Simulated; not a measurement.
# Pd4Lu4Pb2, a composed functional: a self-consistent calculation at fixed positions

Program: an electronic-structure code (development build), plane waves with its own PAW datasets. The cell is strained, with displaced atoms. It was generated, and needn't be a real material.

## Input

Lengths are in Å, energies in eV and positions fractional. Keys for the starting density, mixing and convergence are left out.

```yaml
crystal:
  lattice:
    - [7.739231, -0.17277, -0.041238]
    - [-0.17277, 7.652049, -0.115019]
    - [-0.019083, -0.053225, 3.545202]
  atoms:
    - { symbol: Pd, position: [0.355278, 0.862881, 0.976901] }
    - { symbol: Pd, position: [0.133568, 0.374507, 0.032025] }
    - { symbol: Pd, position: [0.63713, 0.120047, 0.991662] }
    - { symbol: Pd, position: [0.867809, 0.629156, 0.959708] }
    - { symbol: Lu, position: [0.171668, 0.673615, 0.503311] }
    - { symbol: Lu, position: [0.336906, 0.168581, 0.496488] }
    - { symbol: Lu, position: [0.836581, 0.341198, 0.481167] }
    - { symbol: Lu, position: [0.664916, 0.83065, 0.490927] }
    - { symbol: Pb, position: [0.001409, 0.003924, 0.012903] }
    - { symbol: Pb, position: [0.490715, 0.494381, 0.973363] }
kpoints:
  mp_grid: { grid: [3, 3, 5], shift: [0.5, 0.0, 0.0] }
magnetization:
  spin_polarized: false
scf:
  occupations: { method: gaussian, width: 0.1252 }
  lower_state_search: "off"
hamiltonian:
  pseudopotentials: { kind: paw }
  xc: { exchange: r2scan, correlation: pbesol }
basis:
  ecutwfc: 500
```

## Result

- Free energy: -110876.2186 eV per cell, -11087.6219 eV per atom (its zero depends on the PAW datasets)
- Energy extrapolated to zero smearing: -110876.1904 eV per cell
- Valence electrons: 200
- k-points at the start of the run: 23
- Spin: not polarised

Electrons near each atom are the smooth valence density's integral over a sphere (radii in Å: Pd 1.40, Lu 1.40, Pb 1.40). The spheres may overlap, only waves up to 11 Å⁻¹ are summed, and the values aren't ionic charges.

| Atom | Electrons |
|---|---|
| Pd 1 | 17.52 |
| Pd 2 | 17.48 |
| Pd 3 | 17.45 |
| Pd 4 | 17.46 |
| Lu 5 | 22.99 |
| Lu 6 | 22.89 |
| Lu 7 | 22.92 |
| Lu 8 | 22.89 |
| Pb 9 | 12.14 |
| Pb 10 | 12.15 |

Long-wave Fourier components of the smooth valence density, as its integral over the cell times exp(-iG·r), in electrons:

| h k l | d, Å | Re | Im |
|---|---|---|---|
| 1 0 0 | 7.733 | 0.41 | -1.91 |
| 0 1 0 | 7.644 | -0.91 | 1.90 |
| 1 -1 0 | 5.563 | -28.6 | 0.31 |
| 1 1 0 | 5.317 | -26.6 | 0.04 |
| 2 0 0 | 3.866 | -27.6 | 1.91 |
| 0 2 0 | 3.822 | -22.8 | 1.75 |
| 0 0 1 | 3.544 | -5.45 | 0.72 |
| 2 -1 0 | 3.515 | -20.1 | -0.04 |
| 1 -2 0 | 3.489 | 17.0 | 2.62 |
| 2 1 0 | 3.389 | 18.4 | -7.31 |
| 1 2 0 | 3.366 | -14.4 | 4.99 |
| 0 1 -1 | 3.253 | 7.26 | -0.04 |
| 1 0 -1 | 3.236 | 1.95 | 2.80 |
| 1 0 1 | 3.207 | 0.99 | -3.79 |

This state isn't known to be the ground state.
